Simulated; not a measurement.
# Be5Au, r2SCAN: a self-consistent calculation at fixed positions

Program: an electronic-structure code (development build), plane waves with its own PAW datasets. The cell is disordered. It was generated, and needn't be a real material.

## Input

Lengths are in Å, energies in eV and positions fractional. Keys for the starting density, mixing and convergence are left out.

```yaml
crystal:
  lattice:
    - [3.96889, -0.357094, 0.080803]
    - [0.727444, 4.095709, 0.563746]
    - [-0.240236, 0.710984, 3.853371]
  atoms:
    - { symbol: Be, position: [0.470612, 0.516072, 0.509172] }
    - { symbol: Be, position: [0.824516, 0.098988, 0.752461] }
    - { symbol: Be, position: [0.610684, 0.989283, 0.248218] }
    - { symbol: Be, position: [0.403408, 0.811041, 0.849914] }
    - { symbol: Au, position: [0.077861, 0.291043, 0.205921] }
    - { symbol: Be, position: [0.978932, 0.661516, 0.619272] }
kpoints:
  mp_grid: { grid: [5, 5, 5], shift: [0.5, 0.5, 0.0] }
magnetization:
  spin_polarized: false
scf:
  occupations: { method: fermi_dirac }
  lower_state_search: "off"
hamiltonian:
  pseudopotentials: { kind: paw }
  xc: r2scan
basis:
  ecutwfc: 500
```

## Result

- Free energy: -13627.9908 eV per cell, -2271.3318 eV per atom (its zero depends on the PAW datasets)
- Energy extrapolated to zero smearing: -13627.9654 eV per cell
- Valence electrons: 29
- k-points at the start of the run: 63
- Spin: not polarised

Electrons near each atom are the smooth valence density's integral over a sphere (radii in Å: Be 1.31, Au 1.40). The spheres may overlap, only waves up to 11 Å⁻¹ are summed, and the values aren't ionic charges.

| Atom | Electrons |
|---|---|
| Be 1 | 2.22 |
| Be 2 | 2.35 |
| Be 3 | 2.39 |
| Be 4 | 2.06 |
| Au 5 | 18.13 |
| Be 6 | 2.31 |

Long-wave Fourier components of the smooth valence density, as its integral over the cell times exp(-iG·r), in electrons:

| h k l | d, Å | Re | Im |
|---|---|---|---|
| 0 1 0 | 3.983 | -2.93 | -12.3 |
| 1 0 0 | 3.955 | 11.4 | -5.70 |
| 0 0 1 | 3.733 | 2.71 | -11.8 |
| 0 1 1 | 3.265 | -11.8 | -0.65 |
| 1 1 0 | 2.975 | -7.55 | -7.95 |
| 1 0 -1 | 2.842 | 7.54 | 7.31 |
| 1 -1 0 | 2.664 | 1.85 | 10.9 |
| 1 0 1 | 2.603 | -2.19 | -9.53 |
| 1 1 1 | 2.535 | -8.88 | 4.60 |
| 1 -1 -1 | 2.501 | -8.82 | 5.08 |
| 0 1 -1 | 2.385 | 8.45 | -4.63 |
| 1 1 -1 | 2.163 | 4.07 | -7.05 |
| 0 2 1 | 2.033 | 1.78 | 6.96 |
| 0 2 0 | 1.991 | -6.05 | 3.38 |

This state isn't known to be the ground state.
